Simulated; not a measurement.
# ZrOs, PBE with spin-orbit coupling: a self-consistent calculation at fixed positions

Program: an electronic-structure code (development build), plane waves with its own PAW datasets. The cell is strained, with displaced atoms. It was generated, and needn't be a real material.

## Input

Lengths are in Å, energies in eV and positions fractional. Keys for the starting density, mixing and convergence are left out.

```yaml
crystal:
  lattice:
    - [3.258186, -0.009747, -0.009543]
    - [-0.009747, 3.251309, 0.003812]
    - [-0.009543, 0.003812, 3.286192]
  atoms:
    - { symbol: Zr, position: [0.480332, 0.510071, 0.492329] }
    - { symbol: Os, position: [0.034606, 0.003751, 0.013277], spin: 2, spin_axis: [-0.0029, 0.00116, 1.0] }
kpoints:
  mp_grid: { grid: [6, 6, 6], shift: [0.5, 0.5, 0.0] }
magnetization:
  noncollinear: true
  spin_orbit: true
scf:
  occupations: { method: fermi_dirac }
hamiltonian:
  pseudopotentials: { kind: paw_fr }
  xc: pbe
basis:
  ecutwfc: 420
```

## Result

- Free energy: -15599.4629 eV per cell, -7799.7314 eV per atom (its zero depends on the PAW datasets)
- Energy extrapolated to zero smearing: -15599.4567 eV per cell
- Valence electrons: 28
- k-points at the start of the run: 216
- Spin: spinor wavefunctions, with every site's spin moment under 0.01 μB

Electrons near each atom are the smooth valence density's integral over a sphere (radii in Å: Zr 1.40, Os 1.40). The spheres may overlap, only waves up to 11 Å⁻¹ are summed, and the values aren't ionic charges.

| Atom | Electrons |
|---|---|
| Zr 1 | 10.31 |
| Os 2 | 14.92 |

Long-wave Fourier components of the smooth valence density, as its integral over the cell times exp(-iG·r), in electrons:

| h k l | d, Å | Re | Im |
|---|---|---|---|
| 0 0 1 | 3.286 | 3.36 | -1.17 |
| 1 0 0 | 3.258 | 3.14 | -2.97 |
| 0 1 0 | 3.251 | 3.35 | 0.18 |
| 1 0 -1 | 2.320 | 10.6 | -0.57 |
| 0 1 1 | 2.314 | 10.6 | -0.76 |
| 0 1 -1 | 2.309 | 10.5 | -0.06 |
| 1 -1 0 | 2.308 | 10.3 | -0.50 |
| 1 0 1 | 2.307 | 10.2 | -1.23 |
| 1 1 0 | 2.295 | 10.2 | -1.29 |
| 1 -1 -1 | 1.894 | 1.70 | -0.88 |
| 1 -1 1 | 1.884 | 1.58 | -1.85 |
| 1 1 -1 | 1.883 | 1.62 | -0.73 |
| 1 1 1 | 1.879 | 1.45 | -1.70 |
| 0 0 2 | 1.643 | 5.12 | -0.35 |

This state isn't known to be the ground state.
